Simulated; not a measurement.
# Ni12Sn4, r2SCAN: a self-consistent calculation at fixed positions

Program: an electronic-structure code (development build), plane waves with its own PAW datasets. The cell is a known structure type with other elements put in, at an estimated volume. It was generated, and needn't be a real material.

## Input

Lengths are in Å, energies in eV and positions fractional. Keys for the starting density, mixing and convergence are left out.

```yaml
crystal:
  lattice:
    - [5.220904, 0.0, 0.0]
    - [0.0, 6.701008, 0.0]
    - [0.0, 0.0, 4.630665]
  atoms:
    - { symbol: Ni, position: [0.5263, 0.75, 0.1378] }
    - { symbol: Ni, position: [0.9737, 0.25, 0.6378] }
    - { symbol: Ni, position: [0.0263, 0.75, 0.3622] }
    - { symbol: Ni, position: [0.4737, 0.25, 0.8622] }
    - { symbol: Ni, position: [0.3182, 0.4397, 0.3372] }
    - { symbol: Ni, position: [0.1818, 0.5603, 0.8372] }
    - { symbol: Ni, position: [0.8182, 0.0603, 0.1628] }
    - { symbol: Ni, position: [0.6818, 0.9397, 0.6628] }
    - { symbol: Ni, position: [0.6818, 0.5603, 0.6628] }
    - { symbol: Ni, position: [0.8182, 0.4397, 0.1628] }
    - { symbol: Ni, position: [0.1818, 0.9397, 0.8372] }
    - { symbol: Ni, position: [0.3182, 0.0603, 0.3372] }
    - { symbol: Sn, position: [0.379, 0.75, 0.548] }
    - { symbol: Sn, position: [0.121, 0.25, 0.048] }
    - { symbol: Sn, position: [0.879, 0.75, 0.952] }
    - { symbol: Sn, position: [0.621, 0.25, 0.452] }
kpoints:
  mp_grid: { grid: [4, 3, 4], shift: [0.0, 0.0, 0.0] }
magnetization:
  spin_polarized: false
scf:
  occupations: { method: tetrahedron }
  lower_state_search: "off"
hamiltonian:
  pseudopotentials: { kind: paw }
  xc: r2scan
basis:
  ecutwfc: 500
```

## Result

- Free energy: -94268.0550 eV per cell, -5891.7534 eV per atom (its zero depends on the PAW datasets)
- Valence electrons: 272
- k-points at the start of the run: 18
- Spin: not polarised

Electrons near each atom are the smooth valence density's integral over a sphere (radii in Å: Ni 1.38, Sn 1.40). The spheres may overlap, only waves up to 11 Å⁻¹ are summed, and the values aren't ionic charges.

| Atom | Electrons |
|---|---|
| Ni 1 | 18.88 |
| Ni 2 | 18.88 |
| Ni 3 | 18.88 |
| Ni 4 | 18.88 |
| Ni 5 | 18.94 |
| Ni 6 | 18.94 |
| Ni 7 | 18.94 |
| Ni 8 | 18.94 |
| Ni 9 | 18.94 |
| Ni 10 | 18.94 |
| Ni 11 | 18.94 |
| Ni 12 | 18.94 |
| Sn 13 | 14.58 |
| Sn 14 | 14.58 |
| Sn 15 | 14.58 |
| Sn 16 | 14.58 |

Long-wave Fourier components of the smooth valence density, as the integral over the cell of the density times exp(-iG·r), in electrons:

| h k l | d, Å | Re | Im |
|---|---|---|---|
| 0 1 1 | 3.810 | -3.75 | 0.00 |
| 0 1 -1 | 3.810 | 3.75 | 0.00 |
| 1 0 1 | 3.464 | 13.3 | 0.00 |
| 1 0 -1 | 3.464 | 13.3 | 0.00 |
| 0 2 0 | 3.350 | -9.73 | 0.00 |
| 1 1 1 | 3.077 | -8.45 | 0.00 |
| 1 1 -1 | 3.077 | -8.45 | 0.00 |
| 1 -1 1 | 3.077 | 8.45 | 0.00 |
| 1 -1 -1 | 3.077 | 8.45 | 0.00 |
| 2 0 0 | 2.611 | -17.0 | 0.00 |
| 2 1 0 | 2.432 | 16.8 | 0.00 |
| 2 -1 0 | 2.432 | -16.8 | 0.00 |
| 1 2 1 | 2.408 | 27.9 | 0.00 |
| 1 2 -1 | 2.408 | 27.9 | 0.00 |

This state isn't known to be the ground state. Spin polarisation was switched off, and a magnetic state may lie much lower.
